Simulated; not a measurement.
# S2LuRb, a composed functional: a self-consistent calculation at fixed positions

Program: an electronic-structure code (development build), plane waves with its own PAW datasets. The cell is a known structure type with other elements put in, at an estimated volume. It was generated, and needn't be a real material.

## Input

Lengths are in Å, energies in eV and positions fractional. Keys for the starting density, mixing and convergence are left out.

```yaml
crystal:
  lattice:
    - [4.013992, 0.0, 0.0]
    - [-2.006996, 3.476224, 0.0]
    - [0.0, -2.317479, 7.651343]
  atoms:
    - { symbol: S, position: [0.23179, 0.46358, 0.69537] }
    - { symbol: S, position: [0.76821, 0.53642, 0.30463] }
    - { symbol: Lu, position: [0.5, 0.0, 0.5] }
    - { symbol: Rb, position: [0.0, 0.0, 0.0] }
kpoints:
  mp_grid: { grid: [5, 5, 3], shift: [0.0, 0.5, 0.0] }
magnetization:
  spin_polarized: false
scf:
  occupations: { method: cold, width: 0.0108 }
  lower_state_search: "off"
hamiltonian:
  pseudopotentials: { kind: paw }
  xc: { exchange: r2scan, correlation: pbesol }
basis:
  ecutwfc: 500
```

## Result

- Free energy: -19866.0889 eV per cell, -4966.5222 eV per atom (its zero depends on the PAW datasets)
- Energy extrapolated to zero smearing: -19866.0889 eV per cell
- Valence electrons: 46
- k-points at the start of the run: 24
- Spin: not polarised

Electrons near each atom are the smooth valence density's integral over a sphere (radii in Å: S 1.32, Lu 1.40, Rb 1.40). The spheres may overlap, only waves up to 11 Å⁻¹ are summed, and the values aren't ionic charges.

| Atom | Electrons |
|---|---|
| S 1 | 5.43 |
| S 2 | 5.43 |
| Lu 3 | 22.71 |
| Rb 4 | 7.50 |

Long-wave Fourier components of the smooth valence density, as its integral over the cell times exp(-iG·r), in electrons:

| h k l | d, Å | Re | Im |
|---|---|---|---|
| 0 0 1 | 7.651 | -19.1 | 0.00 |
| 0 0 2 | 3.826 | 18.8 | 0.00 |
| 0 1 -1 | 3.437 | -12.7 | 0.00 |
| 1 0 0 | 3.437 | -12.7 | 0.00 |
| 1 -1 0 | 3.437 | -12.7 | 0.00 |
| 0 1 0 | 3.327 | 16.6 | 0.00 |
| 1 0 -1 | 3.327 | 16.6 | 0.00 |
| 1 -1 1 | 3.327 | 16.6 | 0.00 |
| 0 1 -2 | 2.973 | 26.0 | 0.00 |
| 1 0 1 | 2.973 | 26.0 | 0.00 |
| 1 -1 -1 | 2.973 | 26.0 | 0.00 |
| 0 1 1 | 2.771 | -10.1 | 0.00 |
| 1 0 -2 | 2.771 | -10.1 | 0.00 |
| 1 -1 2 | 2.771 | -10.1 | 0.00 |

This state isn't known to be the ground state.
